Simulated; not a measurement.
# Sr6N3Br3, r2SCAN: a self-consistent calculation at fixed positions

Program: an electronic-structure code (development build), plane waves with its own PAW datasets. The cell is a slab in vacuum. It was generated, and needn't be a real material.

## Input

Lengths are in Å, energies in eV and positions fractional. Keys for the starting density, mixing and convergence are left out.

```yaml
crystal:
  lattice:
    - [3.874119, 0.0, 0.0]
    - [0.046876, -7.883283, 0.0]
    - [0.0, 0.0, 24.99821666]
  atoms:
    - { symbol: Sr, position: [0.885161, 0.627049, 0.34002426] }
    - { symbol: Sr, position: [0.373556, 0.521544, 0.45502841] }
    - { symbol: Sr, position: [0.885111, 0.398232, 0.58047292] }
    - { symbol: Sr, position: [0.450144, 0.245031, 0.34306512] }
    - { symbol: Sr, position: [0.912691, 0.147115, 0.48336025] }
    - { symbol: Sr, position: [0.391647, 0.003719, 0.60721905] }
    - { symbol: "N", position: [0.916787, 0.414694, 0.39538763] }
    - { symbol: "N", position: [0.396188, 0.276386, 0.52603639] }
    - { symbol: "N", position: [0.868513, 0.101454, 0.65699105] }
    - { symbol: Br, position: [0.444653, 0.900426, 0.411452] }
    - { symbol: Br, position: [0.9669, 0.758048, 0.52368172] }
    - { symbol: Br, position: [0.443704, 0.651214, 0.65997575] }
kpoints:
  mp_grid: { grid: [5, 3, 1], shift: [0.5, 0.0, 0.0] }
magnetization:
  spin_polarized: false
scf:
  occupations: { method: fermi_dirac, width: 0.0199 }
  lower_state_search: "off"
hamiltonian:
  pseudopotentials: { kind: paw }
  xc: r2scan
efield:
  axis: 3
  dipole_correction: true
basis:
  ecutwfc: 500
```

## Result

- Free energy: -30873.0657 eV per cell, -2572.7555 eV per atom (its zero depends on the PAW datasets)
- Energy extrapolated to zero smearing: -30873.0473 eV per cell
- Valence electrons: 96
- k-points at the start of the run: 8
- Spin: not polarised

Electrons near each atom are the smooth valence density's integral over a sphere (radii in Å: Sr 1.40, N 1.02, Br 1.40). The spheres may overlap, only waves up to 11 Å⁻¹ are summed, and the values aren't ionic charges.

| Atom | Electrons |
|---|---|
| Sr 1 | 8.23 |
| Sr 2 | 8.15 |
| Sr 3 | 8.07 |
| Sr 4 | 8.02 |
| Sr 5 | 8.19 |
| Sr 6 | 8.13 |
| N 7 | 4.78 |
| N 8 | 4.77 |
| N 9 | 4.40 |
| Br 10 | 6.15 |
| Br 11 | 6.17 |
| Br 12 | 6.06 |

Long-wave Fourier components of the smooth valence density, as its integral over the cell times exp(-iG·r), in electrons:

| h k l | d, Å | Re | Im |
|---|---|---|---|
| 0 0 1 | 24.998 | -74.2 | -4.10 |
| 0 0 2 | 12.499 | 26.9 | 3.57 |
| 0 0 3 | 8.333 | 9.92 | 0.41 |
| 0 1 0 | 7.883 | -7.07 | -8.85 |
| 0 1 1 | 7.518 | 3.44 | 17.1 |
| 0 1 -1 | 7.518 | 6.28 | -0.57 |
| 0 1 2 | 6.668 | -0.71 | -17.1 |
| 0 1 -2 | 6.668 | -0.70 | 4.23 |
| 0 0 4 | 6.250 | -16.5 | -3.14 |
| 0 1 3 | 5.727 | 2.45 | 8.63 |
| 0 1 -3 | 5.727 | -4.79 | -1.13 |
| 0 0 5 | 5.000 | 1.68 | 2.01 |
| 0 1 4 | 4.897 | -6.04 | 1.85 |
| 0 1 -4 | 4.897 | 6.04 | -4.34 |

This state isn't known to be the ground state.
